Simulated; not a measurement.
# Sr2MoMgO6, PBE: a self-consistent calculation at fixed positions

Program: an electronic-structure code (development build), plane waves with its own PAW datasets. The cell is strained, with displaced atoms. It was generated, and needn't be a real material.

## Input

Lengths are in Å, energies in eV and positions fractional. Keys for the starting density, mixing and convergence are left out.

```yaml
crystal:
  lattice:
    - [0.005246, 5.483549, -0.006561]
    - [5.590557, 0.00671, 0.040164]
    - [2.770018, 2.748288, -3.970092]
  atoms:
    - { symbol: Sr, position: [0.292992, 0.768611, 0.474953] }
    - { symbol: Sr, position: [0.78541, 0.22175, 0.500987] }
    - { symbol: Mo, position: [0.977209, 0.000668, 0.029344] }
    - { symbol: Mg, position: [0.495612, 0.517807, 0.968644] }
    - { symbol: O, position: [0.247795, 0.248093, 0.458438] }
    - { symbol: O, position: [0.790011, 0.754177, 0.501334] }
    - { symbol: O, position: [0.216664, 0.241867, 0.031989] }
    - { symbol: O, position: [0.815306, 0.749812, 0.985759] }
    - { symbol: O, position: [0.262595, 0.724963, 0.035085] }
    - { symbol: O, position: [0.747692, 0.21516, 0.949989] }
kpoints:
  mp_grid: { grid: [4, 4, 5], shift: [0.5, 0.5, 0.0] }
magnetization:
  spin_polarized: false
scf:
  occupations: { method: fermi_dirac }
  lower_state_search: "off"
hamiltonian:
  pseudopotentials: { kind: paw }
  xc: pbe
basis:
  ecutwfc: 420
```

## Result

- Free energy: -17381.5216 eV per cell, -1738.1522 eV per atom (its zero depends on the PAW datasets)
- Energy extrapolated to zero smearing: -17381.5208 eV per cell
- Valence electrons: 80
- k-points at the start of the run: 40
- Spin: not polarised

Electrons near each atom are the smooth valence density's integral over a sphere (radii in Å: Sr 1.40, Mo 1.40, Mg 1.40, O 0.95). The spheres may overlap, only waves up to 11 Å⁻¹ are summed, and the values aren't ionic charges.

| Atom | Electrons |
|---|---|
| Sr 1 | 8.07 |
| Sr 2 | 8.16 |
| Mo 3 | 13.78 |
| Mg 4 | 10.68 |
| O 5 | 5.65 |
| O 6 | 5.77 |
| O 7 | 5.76 |
| O 8 | 5.74 |
| O 9 | 5.72 |
| O 10 | 5.79 |

Long-wave Fourier components of the smooth valence density, as its integral over the cell times exp(-iG·r), in electrons:

| h k l | d, Å | Re | Im |
|---|---|---|---|
| 0 1 0 | 4.608 | 4.86 | 1.02 |
| 0 1 1 | 4.547 | 1.01 | -1.85 |
| 1 0 1 | 4.522 | -3.13 | -2.52 |
| 1 0 0 | 4.514 | 5.66 | 0.58 |
| 0 0 1 | 3.987 | 14.8 | -2.57 |
| 1 1 1 | 3.919 | 14.7 | 5.43 |
| 1 -1 0 | 3.910 | 15.4 | 5.69 |
| 1 -1 1 | 2.808 | 13.5 | 0.16 |
| 1 1 0 | 2.807 | 13.9 | 1.62 |
| 0 2 1 | 2.795 | 14.4 | -2.76 |
| 1 1 2 | 2.783 | 12.3 | 2.28 |
| 1 -1 -1 | 2.776 | 12.7 | 2.71 |
| 2 0 1 | 2.742 | 13.6 | 0.29 |
| 0 1 -1 | 2.414 | -1.54 | 2.85 |

This state isn't known to be the ground state.
